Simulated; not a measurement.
# Ho2S4Na2, PBE: a self-consistent calculation at fixed positions

Program: an electronic-structure code (development build), plane waves with its own PAW datasets. The cell is disordered. It was generated, and needn't be a real material.

## Input

Lengths are in Å, energies in eV and positions fractional. Keys for the starting density, mixing and convergence are left out.

```yaml
crystal:
  lattice:
    - [5.944315, 1.670105, -1.357204]
    - [-1.281432, 4.943313, 0.358619]
    - [-0.231403, 1.303357, 5.773429]
  atoms:
    - { symbol: Ho, position: [0.614132, 0.500856, 0.89061] }
    - { symbol: Ho, position: [0.334465, 0.516325, 0.325246] }
    - { symbol: S, position: [0.978616, 0.113109, 0.027356] }
    - { symbol: S, position: [0.177359, 0.13659, 0.70154] }
    - { symbol: S, position: [0.70848, 0.897146, 0.217777] }
    - { symbol: S, position: [0.353006, 0.083385, 0.096083] }
    - { symbol: Na, position: [0.089906, 0.613177, 0.77431] }
    - { symbol: Na, position: [0.746164, 0.094804, 0.59998] }
kpoints:
  mp_grid: { grid: [3, 4, 3], shift: [0.5, 0.0, 0.0] }
magnetization:
  spin_polarized: false
scf:
  occupations: { method: fermi_dirac }
  lower_state_search: "off"
hamiltonian:
  pseudopotentials: { kind: paw }
  xc: pbe
basis:
  ecutwfc: 420
```

## Result

- Free energy: -29216.7843 eV per cell, -3652.0980 eV per atom (its zero depends on the PAW datasets)
- Energy extrapolated to zero smearing: -29216.0828 eV per cell
- Valence electrons: 84
- k-points at the start of the run: 19
- Spin: not polarised

Electrons near each atom are the smooth valence density's integral over a sphere (radii in Å: Ho 1.40, S 1.32, Na 1.40). The spheres may overlap, only waves up to 11 Å⁻¹ are summed, and the values aren't ionic charges.

| Atom | Electrons |
|---|---|
| Ho 1 | 18.98 |
| Ho 2 | 18.97 |
| S 3 | 5.41 |
| S 4 | 5.37 |
| S 5 | 5.33 |
| S 6 | 5.50 |
| Na 7 | 8.44 |
| Na 8 | 8.41 |

Long-wave Fourier components of the smooth valence density, as the integral over the cell of the density times exp(-iG·r), in electrons:

| h k l | d, Å | Re | Im |
|---|---|---|---|
| 1 0 0 | 6.197 | -13.8 | -2.99 |
| 0 0 1 | 5.556 | 8.41 | 4.34 |
| 0 1 0 | 4.889 | -20.3 | -3.37 |
| 1 0 -1 | 4.615 | 11.0 | -1.22 |
| 0 1 1 | 4.369 | -2.55 | -0.39 |
| 1 1 0 | 3.962 | 18.5 | 10.7 |
| 1 0 1 | 3.782 | -17.2 | 16.0 |
| 1 -1 -1 | 3.750 | -9.60 | -12.4 |
| 1 -1 0 | 3.726 | 13.6 | 10.3 |
| 1 1 1 | 3.415 | 11.8 | -16.0 |
| 0 1 -1 | 3.226 | -7.79 | 1.69 |
| 2 0 0 | 3.099 | -10.8 | -8.01 |
| 1 1 -1 | 3.065 | -7.93 | -18.6 |
| 2 0 -1 | 2.967 | -15.2 | -19.9 |

This state isn't known to be the ground state. Spin polarisation was switched off, and a magnetic state may lie much lower.
